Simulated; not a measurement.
# PrO6C3H3, PBE: a self-consistent calculation at fixed positions

Program: an electronic-structure code (development build), plane waves with its own PAW datasets. The cell is strained, with displaced atoms. It was generated, and needn't be a real material.

## Input

Lengths are in Å, energies in eV and positions fractional. Keys for the starting density, mixing and convergence are left out.

```yaml
crystal:
  lattice:
    - [5.469663, 3.08104, 1.376009]
    - [-5.402809, 2.946917, 1.417373]
    - [-0.082727, -5.972487, 1.271519]
  atoms:
    - { symbol: Pr, position: [0.485069, 0.496628, 0.476609] }
    - { symbol: O, position: [0.388519, 0.38268, 0.78012] }
    - { symbol: O, position: [0.766099, 0.367739, 0.364757] }
    - { symbol: O, position: [0.389944, 0.768574, 0.379579] }
    - { symbol: O, position: [0.057464, 0.0626, 0.813906] }
    - { symbol: O, position: [0.814893, 0.070697, 0.077471] }
    - { symbol: O, position: [0.081464, 0.824209, 0.073396] }
    - { symbol: C, position: [0.099347, 0.093221, 0.635865] }
    - { symbol: C, position: [0.63617, 0.099082, 0.093499] }
    - { symbol: C, position: [0.086652, 0.628716, 0.088054] }
    - { symbol: H, position: [0.864196, 0.864029, 0.35225] }
    - { symbol: H, position: [0.349035, 0.871667, 0.871113] }
    - { symbol: H, position: [0.870619, 0.351731, 0.866645] }
kpoints:
  mp_grid: { grid: [5, 5, 5], shift: [0.5, 0.0, 0.0] }
magnetization:
  spin_polarized: false
scf:
  occupations: { method: fermi_dirac }
  lower_state_search: "off"
hamiltonian:
  pseudopotentials: { kind: paw }
  xc: pbe
basis:
  ecutwfc: 420
```

## Result

- Free energy: -11141.7008 eV per cell, -857.0539 eV per atom (its zero depends on the PAW datasets)
- Energy extrapolated to zero smearing: -11141.4415 eV per cell
- Valence electrons: 64
- k-points at the start of the run: 63
- Spin: not polarised

Electrons near each atom are the smooth valence density's integral over a sphere (radii in Å: Pr 1.40, O 0.95, C 1.06, H 0.66). The spheres may overlap, only waves up to 11 Å⁻¹ are summed, and the values aren't ionic charges.

| Atom | Electrons |
|---|---|
| Pr 1 | 10.35 |
| O 2 | 5.85 |
| O 3 | 5.95 |
| O 4 | 5.82 |
| O 5 | 5.95 |
| O 6 | 5.95 |
| O 7 | 5.91 |
| C 8 | 5.22 |
| C 9 | 5.53 |
| C 10 | 5.08 |
| H 11 | 0.93 |
| H 12 | 0.90 |
| H 13 | 0.94 |

Long-wave Fourier components of the smooth valence density, as its integral over the cell times exp(-iG·r), in electrons:

| h k l | d, Å | Re | Im |
|---|---|---|---|
| 1 -1 0 | 5.435 | 7.84 | 0.98 |
| 1 0 -1 | 5.302 | 7.62 | -0.79 |
| 0 1 -1 | 5.189 | 7.99 | -1.42 |
| 0 1 0 | 3.746 | 0.63 | -2.38 |
| 1 0 0 | 3.740 | -0.27 | -2.09 |
| 0 0 1 | 3.664 | 0.88 | -3.59 |
| 2 -1 -1 | 3.135 | -6.92 | -0.39 |
| 1 -2 1 | 3.066 | -8.77 | 2.26 |
| 1 -1 -1 | 3.064 | -5.31 | -16.0 |
| 1 1 -1 | 3.056 | -3.85 | 15.5 |
| 1 -1 1 | 3.014 | -4.43 | 14.0 |
| 1 1 -2 | 2.994 | -8.34 | -0.05 |
| 2 -2 0 | 2.717 | 13.2 | 0.56 |
| 1 -2 0 | 2.685 | -1.98 | 10.0 |

This state isn't known to be the ground state.
